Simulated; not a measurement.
# YCl6LiRb2, PBE: a self-consistent calculation at fixed positions

Program: an electronic-structure code (development build), plane waves with its own PAW datasets. The cell is a known structure type with other elements put in, then strained and with its atoms displaced. It was generated, and needn't be a real material.

## Input

Lengths are in Å, energies in eV and positions fractional. Keys for the starting density, mixing and convergence are left out.

```yaml
crystal:
  lattice:
    - [0.119179, 5.004045, 5.214819]
    - [5.360041, 0.016703, 5.317296]
    - [5.346972, 5.093452, 0.029772]
  atoms:
    - { symbol: "Y", position: [0.986661, 0.02227, 0.002451], spin: 0.1 }
    - { symbol: Cl, position: [0.737912, 0.255064, 0.244291], spin: 0.1 }
    - { symbol: Cl, position: [0.221567, 0.773633, 0.252275], spin: 0.1 }
    - { symbol: Cl, position: [0.267323, 0.754547, 0.72977], spin: 0.1 }
    - { symbol: Cl, position: [0.739845, 0.245284, 0.772607], spin: 0.1 }
    - { symbol: Cl, position: [0.247231, 0.217301, 0.760626], spin: 0.1 }
    - { symbol: Cl, position: [0.789988, 0.735709, 0.225621], spin: 0.1 }
    - { symbol: Li, position: [0.49505, 0.519319, 0.501303], spin: 0.1 }
    - { symbol: Rb, position: [0.267223, 0.247488, 0.24593], spin: 0.1 }
    - { symbol: Rb, position: [0.737784, 0.733885, 0.759318], spin: 0.1 }
kpoints:
  mp_grid: { grid: [3, 3, 3], shift: [0.5, 0.5, 0.5] }
magnetization:
  spin_polarized: true
scf:
  occupations: { method: fermi_dirac, width: 0.0473 }
hamiltonian:
  pseudopotentials: { kind: paw }
  xc: pbe
basis:
  ecutwfc: 420
total_charge: -1.0
```

## Result

- Free energy: -17077.8060 eV per cell, -1707.7806 eV per atom (its zero depends on the PAW datasets)
- Energy extrapolated to zero smearing: -17077.7839 eV per cell
- Valence electrons: 75
- k-points at the start of the run: 14
- Spin: collinear
- Total spin moment of the cell: about 0.8 μB

Electrons near each atom are the smooth valence density's integral over a sphere (radii in Å: Y 1.40, Cl 1.28, Li 1.40, Rb 1.40). The spheres may overlap, only waves up to 11 Å⁻¹ are summed, and the values aren't ionic charges. The spin moments are the program's own, from other spheres that don't overlap.

| Atom | Electrons | Spin moment, μB |
|---|---|---|
| Y 1 | 9.33 | 0.22 |
| Cl 2 | 6.29 | 0.01 |
| Cl 3 | 6.32 | 0.01 |
| Cl 4 | 6.25 | 0.00 |
| Cl 5 | 6.34 | 0.01 |
| Cl 6 | 6.33 | 0.01 |
| Cl 7 | 6.29 | 0.01 |
| Li 8 | 2.52 | 0.01 |
| Rb 9 | 7.45 | 0.01 |
| Rb 10 | 7.45 | 0.01 |

Long-wave Fourier components of the smooth valence density, as its integral over the cell times exp(-iG·r), in electrons:

| h k l | d, Å | Re | Im |
|---|---|---|---|
| 1 1 1 | 6.055 | 9.59 | -0.23 |
| 0 1 0 | 6.030 | 7.41 | -0.88 |
| 0 0 1 | 6.016 | 8.47 | -0.18 |
| 1 0 0 | 5.876 | 6.11 | 0.57 |
| 0 1 1 | 5.292 | 8.31 | -2.16 |
| 1 1 0 | 5.250 | 8.97 | -1.42 |
| 1 0 1 | 5.039 | 8.65 | 0.46 |
| 1 2 1 | 3.775 | 9.91 | -3.77 |
| 1 1 2 | 3.688 | 9.85 | 0.14 |
| 1 0 -1 | 3.681 | 9.95 | 4.82 |
| 0 1 -1 | 3.662 | 9.85 | -2.38 |
| 1 -1 0 | 3.612 | 9.32 | -3.00 |
| 2 1 1 | 3.609 | 9.64 | -0.36 |
| 1 2 2 | 3.211 | 3.30 | -0.89 |

This state isn't known to be the ground state.
